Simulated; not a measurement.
# Cu2F4, PBE +U: a self-consistent calculation at fixed positions

Program: an electronic-structure code (development build), plane waves with its own PAW datasets. The cell is a known structure type with other elements put in, at an estimated volume. It was generated, and needn't be a real material.

## Input

Lengths are in Å, energies in eV and positions fractional. Keys for the starting density, mixing and convergence are left out.

```yaml
crystal:
  lattice:
    - [4.85379962, 0.0, 0.0]
    - [0.0, 4.85379962, 0.0]
    - [0.0, 0.0, 3.19065332]
  atoms:
    - { symbol: Cu, position: [0.0, 0.0, 0.0], spin: 1.0 }
    - { symbol: Cu, position: [0.5, 0.5, 0.5], spin: 1.0 }
    - { symbol: F, position: [0.304, 0.304, 0.0] }
    - { symbol: F, position: [0.696, 0.696, 0.0] }
    - { symbol: F, position: [0.804, 0.196, 0.5] }
    - { symbol: F, position: [0.196, 0.804, 0.5] }
kpoints:
  mp_grid: { grid: [4, 4, 6], shift: [0.0, 0.0, 0.5] }
magnetization:
  spin_polarized: true
scf:
  occupations: { method: fermi_dirac }
hamiltonian:
  pseudopotentials: { kind: paw }
  xc: pbe
  hubbard:
    projectors: all-electron-ortho-atomic
    sites: [{ species: Cu, l: d, u_eff: 1.96 }]
basis:
  ecutwfc: 420
```

## Result

- Free energy: -16480.6881 eV per cell, -2746.7813 eV per atom (its zero depends on the PAW datasets)
- Energy extrapolated to zero smearing: -16480.6513 eV per cell
- Valence electrons: 66
- k-points at the start of the run: 18
- Spin: collinear
- Total spin moment of the cell: about 2.0 μB

Electrons near each atom are the smooth valence density's integral over a sphere (radii in Å: Cu 1.40, F 0.96). The spheres may overlap, only waves up to 11 Å⁻¹ are summed, and the values aren't ionic charges. The spin moments are the program's own, from other spheres that don't overlap.

| Atom | Electrons | Spin moment, μB |
|---|---|---|
| Cu 1 | 18.36 | 0.72 |
| Cu 2 | 18.36 | 0.72 |
| F 3 | 6.68 | 0.14 |
| F 4 | 6.68 | 0.14 |
| F 5 | 6.68 | 0.14 |
| F 6 | 6.68 | 0.14 |

Long-wave Fourier components of the smooth valence density, as its integral over the cell times exp(-iG·r), in electrons:

| h k l | d, Å | Re | Im |
|---|---|---|---|
| 1 1 0 | 3.432 | 32.8 | 0.00 |
| 1 -1 0 | 3.432 | 32.8 | 0.00 |
| 0 1 1 | 2.666 | 20.5 | 0.00 |
| 0 1 -1 | 2.666 | 20.5 | 0.00 |
| 1 0 1 | 2.666 | 20.5 | 0.00 |
| 1 0 -1 | 2.666 | 20.5 | 0.00 |
| 0 2 0 | 2.427 | 11.2 | 0.00 |
| 2 0 0 | 2.427 | 11.2 | 0.00 |
| 1 1 1 | 2.337 | -16.4 | 0.00 |
| 1 1 -1 | 2.337 | -16.4 | 0.00 |
| 1 -1 1 | 2.337 | 16.4 | 0.00 |
| 1 -1 -1 | 2.337 | 16.4 | 0.00 |
| 1 2 0 | 2.171 | 10.2 | 0.00 |
| 1 -2 0 | 2.171 | -10.2 | 0.00 |

This state isn't known to be the ground state.
